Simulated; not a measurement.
# Li3In2, a composed functional: a self-consistent calculation at fixed positions

Program: an electronic-structure code (development build), plane waves with its own PAW datasets. The cell matches entry 7221246 of the Crystallography Open Database, at 1.044 times its volume per atom.

## Input

Lengths are in Å, energies in eV and positions fractional. Keys for the starting density, mixing and convergence are left out.

```yaml
crystal:
  lattice:
    - [4.816549, 0.0, 0.0]
    - [-2.408275, 4.171256, 0.0]
    - [-2.408275, 1.390419, 4.984266]
  atoms:
    - { symbol: Li, position: [0.0, 0.0, 0.0] }
    - { symbol: Li, position: [0.399, 0.601, 0.197] }
    - { symbol: Li, position: [0.601, 0.399, 0.803] }
    - { symbol: In, position: [0.7946, 0.2054, 0.3838] }
    - { symbol: In, position: [0.2054, 0.7946, 0.6162] }
kpoints:
  mp_grid: { grid: [3, 3, 2], shift: [0, 0, 0] }
magnetization:
  spin_polarized: false
scf:
  occupations: { method: cold, width: 0.0334 }
hamiltonian:
  pseudopotentials: { kind: paw }
  xc:
    exchange: pbe
    correlation: pbe
    exx: { coeff: 0.133, omega: 0.14 }
basis:
  ecutwfc: 420
```

## Result

The hybrid ran on the mesh above. Its free energy and density were then corrected to a 5×5×4 mesh, by adding the change that a PBE run showed between the two meshes.

- Free energy: -11815.5485 eV per cell, -2363.1097 eV per atom (its zero depends on the PAW datasets)
- Valence electrons: 35
- k-points at the start of the run: 8
- Spin: not polarised

Electrons near each atom are the smooth valence density's integral over a sphere (radii in Å: Li 1.40, In 1.40). The spheres may overlap, only waves up to 11 Å⁻¹ are summed, and the values aren't ionic charges.

| Atom | Electrons |
|---|---|
| Li 1 | 2.51 |
| Li 2 | 2.61 |
| Li 3 | 2.61 |
| In 4 | 11.45 |
| In 5 | 11.45 |

Long-wave Fourier components of the smooth valence density, as its integral over the cell times exp(-iG·r), in electrons:

| h k l | d, Å | Re | Im |
|---|---|---|---|
| 0 0 1 | 4.984 | -11.6 | 0.00 |
| 0 1 0 | 4.018 | 3.85 | 0.00 |
| 1 0 0 | 4.018 | 3.85 | 0.00 |
| 1 -1 -1 | 4.018 | 3.85 | 0.00 |
| 0 1 1 | 3.643 | -11.7 | 0.00 |
| 1 -1 0 | 3.643 | -11.7 | 0.00 |
| 1 0 -1 | 3.643 | -11.7 | 0.00 |
| 0 1 -1 | 2.784 | 4.97 | 0.00 |
| 1 -1 -2 | 2.784 | 4.97 | 0.00 |
| 1 0 1 | 2.784 | 4.97 | 0.00 |
| 0 0 2 | 2.492 | 0.38 | 0.00 |
| 1 -1 1 | 2.430 | 16.8 | 0.00 |
| 0 1 2 | 2.430 | 16.8 | 0.00 |
| 1 0 -2 | 2.430 | 16.8 | 0.00 |

This state isn't known to be the ground state.
